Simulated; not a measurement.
# Ni6Ta2, a composed functional: a self-consistent calculation at fixed positions

Program: an electronic-structure code (development build), plane waves with its own PAW datasets. The cell is strained, with displaced atoms. It was generated, and needn't be a real material.

## Input

Lengths are in Å, energies in eV and positions fractional. Keys for the starting density, mixing and convergence are left out.

```yaml
crystal:
  lattice:
    - [5.046816, -0.013371, -0.02764]
    - [-0.011112, 4.230873, 0.01967]
    - [-0.024549, 0.021022, 4.528076]
  atoms:
    - { symbol: Ni, position: [0.98441, 0.487724, 0.355503] }
    - { symbol: Ni, position: [0.486571, 0.00667, 0.639643] }
    - { symbol: Ni, position: [0.239483, 0.007187, 0.155215] }
    - { symbol: Ni, position: [0.743998, 0.994847, 0.135209] }
    - { symbol: Ni, position: [0.728134, 0.479411, 0.808801] }
    - { symbol: Ni, position: [0.210804, 0.50383, 0.836055] }
    - { symbol: Ta, position: [0.988505, 0.983204, 0.662352] }
    - { symbol: Ta, position: [0.506549, 0.516041, 0.369712] }
kpoints:
  mp_grid: { grid: [4, 4, 4], shift: [0.5, 0.5, 0.0] }
magnetization:
  spin_polarized: false
scf:
  occupations: { method: cold, width: 0.0995 }
  lower_state_search: "off"
hamiltonian:
  pseudopotentials: { kind: paw }
  xc:
    exchange: { pbe: { weight: 1.0, kappa: 1.234, mu: 0.2425 } }
    correlation: pbe
basis:
  ecutwfc: 420
```

## Result

- Free energy: -55069.4097 eV per cell, -6883.6762 eV per atom (its zero depends on the PAW datasets)
- Energy extrapolated to zero smearing: -55069.4119 eV per cell
- Valence electrons: 134
- k-points at the start of the run: 32
- Spin: not polarised

Electrons near each atom are the smooth valence density's integral over a sphere (radii in Å: Ni 1.38, Ta 1.40). The spheres may overlap, only waves up to 11 Å⁻¹ are summed, and the values aren't ionic charges.

| Atom | Electrons |
|---|---|
| Ni 1 | 18.16 |
| Ni 2 | 18.24 |
| Ni 3 | 18.03 |
| Ni 4 | 18.05 |
| Ni 5 | 18.27 |
| Ni 6 | 18.08 |
| Ta 7 | 11.60 |
| Ta 8 | 11.54 |

Long-wave Fourier components of the smooth valence density, as its integral over the cell times exp(-iG·r), in electrons:

| h k l | d, Å | Re | Im |
|---|---|---|---|
| 1 0 0 | 5.046 | 2.16 | 1.71 |
| 0 0 1 | 4.528 | 1.92 | 4.18 |
| 0 1 0 | 4.231 | 0.16 | -1.80 |
| 1 0 -1 | 3.389 | 3.45 | 8.50 |
| 1 0 1 | 3.352 | 2.21 | -10.9 |
| 1 -1 0 | 3.251 | -16.0 | -2.33 |
| 1 1 0 | 3.234 | -14.0 | -2.70 |
| 0 1 1 | 3.106 | 6.30 | -14.7 |
| 0 1 -1 | 3.077 | 4.88 | 14.0 |
| 1 -1 -1 | 2.658 | 6.43 | 7.08 |
| 1 1 1 | 2.632 | 5.65 | 6.89 |
| 1 1 -1 | 2.631 | 11.5 | 3.03 |
| 1 -1 1 | 2.623 | 10.1 | 1.17 |
| 2 0 0 | 2.523 | -12.7 | -6.97 |

This state isn't known to be the ground state.
